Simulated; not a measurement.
# Ca2Ti2O6, r2SCAN +U: a self-consistent calculation at fixed positions

Program: an electronic-structure code (development build), plane waves with its own PAW datasets. The cell matches entry 1011210 of the Crystallography Open Database, at 1.022 times its volume per atom.

## Input

Lengths are in Å, energies in eV and positions fractional. Keys for the starting density, mixing and convergence are left out.

```yaml
crystal:
  lattice:
    - [2.67042825, 2.70266277, 0.0]
    - [2.67042825, -2.70266277, 0.0]
    - [0.0, 0.0, -7.60936062]
  atoms:
    - { symbol: Ca, position: [0.5, 0.5, 0.0] }
    - { symbol: Ca, position: [0.5, 0.5, 0.5] }
    - { symbol: Ti, position: [0.0, 0.0, 0.25] }
    - { symbol: Ti, position: [0.0, 0.0, 0.75] }
    - { symbol: O, position: [0.0, 0.0, 0.0] }
    - { symbol: O, position: [0.0, 0.0, 0.5] }
    - { symbol: O, position: [0.5, 0.0, 0.25] }
    - { symbol: O, position: [0.5, 0.0, 0.75] }
    - { symbol: O, position: [0.0, 0.5, 0.25] }
    - { symbol: O, position: [0.0, 0.5, 0.75] }
kpoints:
  mp_grid: { grid: [5, 5, 3], shift: [0.0, 0.0, 0.0] }
magnetization:
  spin_polarized: true
scf:
  occupations: { method: fermi_dirac, width: 0.0712 }
hamiltonian:
  pseudopotentials: { kind: paw }
  xc: r2scan
  hubbard:
    projectors: all-electron-ortho-atomic
    sites: [{ species: Ti, l: d, u_eff: 6.68 }]
basis:
  ecutwfc: 500
```

## Result

- Free energy: -12070.4740 eV per cell, -1207.0474 eV per atom (its zero depends on the PAW datasets)
- Energy extrapolated to zero smearing: -12070.4740 eV per cell
- Valence electrons: 80
- k-points at the start of the run: 18
- Spin: collinear, with every site's spin moment under 0.01 μB

Electrons near each atom are the smooth valence density's integral over a sphere (radii in Å: Ca 1.40, Ti 1.40, O 0.95). The spheres may overlap, only waves up to 11 Å⁻¹ are summed, and the values aren't ionic charges.

| Atom | Electrons |
|---|---|
| Ca 1 | 8.37 |
| Ca 2 | 8.37 |
| Ti 3 | 12.40 |
| Ti 4 | 12.40 |
| O 5 | 5.86 |
| O 6 | 5.86 |
| O 7 | 5.86 |
| O 8 | 5.86 |
| O 9 | 5.86 |
| O 10 | 5.86 |

Long-wave Fourier components of the smooth valence density, as the integral over the cell of the density times exp(-iG·r), in electrons:

| h k l | d, Å | Re | Im |
|---|---|---|---|
| 0 0 2 | 3.805 | -13.5 | 0.00 |
| 0 1 0 | 3.799 | 13.5 | 0.00 |
| 1 0 0 | 3.799 | 13.5 | 0.00 |
| 1 -1 0 | 2.703 | 14.6 | 0.00 |
| 0 1 2 | 2.688 | -14.5 | 0.00 |
| 0 1 -2 | 2.688 | -14.5 | 0.00 |
| 1 0 2 | 2.688 | -14.5 | 0.00 |
| 1 0 -2 | 2.688 | -14.5 | 0.00 |
| 1 1 0 | 2.670 | 14.4 | 0.00 |
| 1 -1 2 | 2.203 | 18.6 | 0.00 |
| 1 -1 -2 | 2.203 | 18.6 | 0.00 |
| 1 1 2 | 2.186 | 18.4 | 0.00 |
| 1 1 -2 | 2.186 | 18.4 | 0.00 |
| 0 0 4 | 1.902 | 32.7 | 0.00 |

This state isn't known to be the ground state.
